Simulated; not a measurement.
# Co4C2, a composed functional: a self-consistent calculation at fixed positions

Program: an electronic-structure code (development build), plane waves with its own PAW datasets. The cell matches entry 1528415 of the Crystallography Open Database, at 1.042 times its volume per atom.

## Input

Lengths are in Å, energies in eV and positions fractional. Keys for the starting density, mixing and convergence are left out.

```yaml
crystal:
  lattice:
    - [2.937287, 0.0, 0.0]
    - [0.0, 4.508491, 0.0]
    - [0.0, 0.0, 4.431634]
  atoms:
    - { symbol: Co, position: [0.0, 0.347, 0.258], spin: -3.0 }
    - { symbol: Co, position: [0.5, 0.153, 0.758], spin: -3.0 }
    - { symbol: Co, position: [0.0, 0.653, 0.742], spin: 3.0 }
    - { symbol: Co, position: [0.5, 0.847, 0.242], spin: -3.0 }
    - { symbol: C, position: [0.0, 0.0, 0.0] }
    - { symbol: C, position: [0.5, 0.5, 0.5] }
kpoints:
  mp_grid: { grid: [6, 4, 4], shift: [0, 0, 0] }
magnetization:
  spin_polarized: true
scf:
  occupations: { method: fermi_dirac }
hamiltonian:
  pseudopotentials: { kind: paw }
  xc: { preset: r2scan0, exx: 0.07 }
basis:
  ecutwfc: 500
```

## Result

- Free energy: -21023.7567 eV per cell, -3503.9594 eV per atom (its zero depends on the PAW datasets)
- Energy extrapolated to zero smearing: -21023.7357 eV per cell
- Valence electrons: 76
- k-points at the start of the run: 40
- Spin: collinear
- Total spin moment of the cell: about 0.0 μB

Electrons near each atom are the smooth valence density's integral over a sphere (radii in Å: Co 1.39, C 1.06). The spheres may overlap, only waves up to 11 Å⁻¹ are summed, and the values aren't ionic charges. The spin moments are the program's own, from other spheres that don't overlap.

| Atom | Electrons | Spin moment, μB |
|---|---|---|
| Co 1 | 17.28 | -1.18 |
| Co 2 | 17.27 | 1.47 |
| Co 3 | 17.28 | 1.18 |
| Co 4 | 17.27 | -1.47 |
| C 5 | 4.09 | 0.00 |
| C 6 | 4.08 | 0.00 |

Long-wave Fourier components of the smooth valence density, as its integral over the cell times exp(-iG·r), in electrons:

| h k l | d, Å | Re | Im |
|---|---|---|---|
| 0 1 1 | 3.160 | 6.39 | 0.00 |
| 0 1 -1 | 3.160 | 6.38 | 0.00 |
| 1 0 0 | 2.937 | 0.11 | 0.00 |
| 1 1 0 | 2.461 | -22.0 | 0.00 |
| 1 -1 0 | 2.461 | -22.0 | 0.00 |
| 1 0 1 | 2.448 | 1.32 | 0.00 |
| 1 0 -1 | 2.448 | 1.32 | 0.00 |
| 0 2 0 | 2.254 | -11.4 | 0.00 |
| 0 0 2 | 2.216 | -38.4 | 0.00 |
| 1 1 1 | 2.152 | -33.3 | 0.00 |
| 1 1 -1 | 2.152 | 33.3 | 0.00 |
| 1 -1 1 | 2.152 | 33.3 | 0.00 |
| 1 -1 -1 | 2.152 | -33.3 | 0.00 |
| 0 2 1 | 2.009 | 35.9 | 0.00 |

This state isn't known to be the ground state.
